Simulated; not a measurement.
# Be2K8As4, PBE: a self-consistent calculation at fixed positions

Program: an electronic-structure code (development build), plane waves with its own PAW datasets. The cell is a slab in vacuum. It was generated, and needn't be a real material.

## Input

Lengths are in Å, energies in eV and positions fractional. Keys for the starting density, mixing and convergence are left out.

```yaml
crystal:
  lattice:
    - [5.795019, 0.0, 0.0]
    - [-3.023784, 8.977024, 0.0]
    - [0.0, 0.0, 26.03732888]
  atoms:
    - { symbol: Be, position: [0.11624, 0.972002, 0.36480591] }
    - { symbol: Be, position: [0.548582, 0.869528, 0.55306835] }
    - { symbol: K, position: [0.674637, 0.050078, 0.43792141] }
    - { symbol: K, position: [0.100272, 0.952502, 0.62307899] }
    - { symbol: K, position: [0.010254, 0.770028, 0.48081058] }
    - { symbol: K, position: [0.458398, 0.671008, 0.67354562] }
    - { symbol: As, position: [0.238342, 0.191458, 0.38325525] }
    - { symbol: As, position: [0.664341, 0.088872, 0.56930509] }
    - { symbol: As, position: [0.036344, 0.742571, 0.3504806] }
    - { symbol: As, position: [0.456586, 0.639455, 0.5360028] }
    - { symbol: K, position: [0.42763, 0.574764, 0.40109983] }
    - { symbol: K, position: [0.872779, 0.471538, 0.59583786] }
    - { symbol: K, position: [0.810943, 0.362626, 0.32645438] }
    - { symbol: K, position: [0.262973, 0.263609, 0.51734143] }
kpoints:
  mp_grid: { grid: [4, 2, 1], shift: [0.5, 0.5, 0.0] }
magnetization:
  spin_polarized: false
scf:
  occupations: { method: fermi_dirac }
  lower_state_search: "off"
hamiltonian:
  pseudopotentials: { kind: paw }
  xc: pbe
efield:
  axis: 3
  dipole_correction: true
basis:
  ecutwfc: 420
```

## Result

- Free energy: -31915.2102 eV per cell, -2279.6579 eV per atom (its zero depends on the PAW datasets)
- Energy extrapolated to zero smearing: -31915.0869 eV per cell
- Valence electrons: 136
- k-points at the start of the run: 4
- Spin: not polarised

Electrons near each atom are the smooth valence density's integral over a sphere (radii in Å: Be 1.31, K 1.40, As 1.40). The spheres may overlap, only waves up to 11 Å⁻¹ are summed, and the values aren't ionic charges.

| Atom | Electrons |
|---|---|
| Be 1 | 2.03 |
| Be 2 | 2.08 |
| K 3 | 7.82 |
| K 4 | 7.82 |
| K 5 | 7.83 |
| K 6 | 7.81 |
| As 7 | 14.05 |
| As 8 | 14.08 |
| As 9 | 13.95 |
| As 10 | 14.02 |
| K 11 | 7.82 |
| K 12 | 7.81 |
| K 13 | 7.80 |
| K 14 | 7.82 |

Long-wave Fourier components of the smooth valence density, as its integral over the cell times exp(-iG·r), in electrons:

| h k l | d, Å | Re | Im |
|---|---|---|---|
| 0 0 1 | 26.037 | -106 | -10.7 |
| 0 0 2 | 13.019 | 40.2 | 9.48 |
| 0 1 0 | 8.977 | 2.01 | 9.19 |
| 0 0 3 | 8.679 | 15.0 | 5.64 |
| 0 1 1 | 8.487 | -10.4 | -2.95 |
| 0 1 -1 | 8.487 | 2.14 | -7.73 |
| 0 1 2 | 7.390 | 12.3 | -3.87 |
| 0 1 -2 | 7.390 | 1.22 | 0.76 |
| 0 0 4 | 6.509 | -30.7 | -24.6 |
| 0 1 3 | 6.240 | -2.54 | 2.14 |
| 0 1 -3 | 6.240 | -4.27 | 3.53 |
| 1 -1 0 | 5.537 | 3.17 | 0.17 |
| 1 0 0 | 5.492 | -2.67 | -7.62 |
| 1 -1 1 | 5.416 | -20.9 | -7.38 |

This state isn't known to be the ground state.
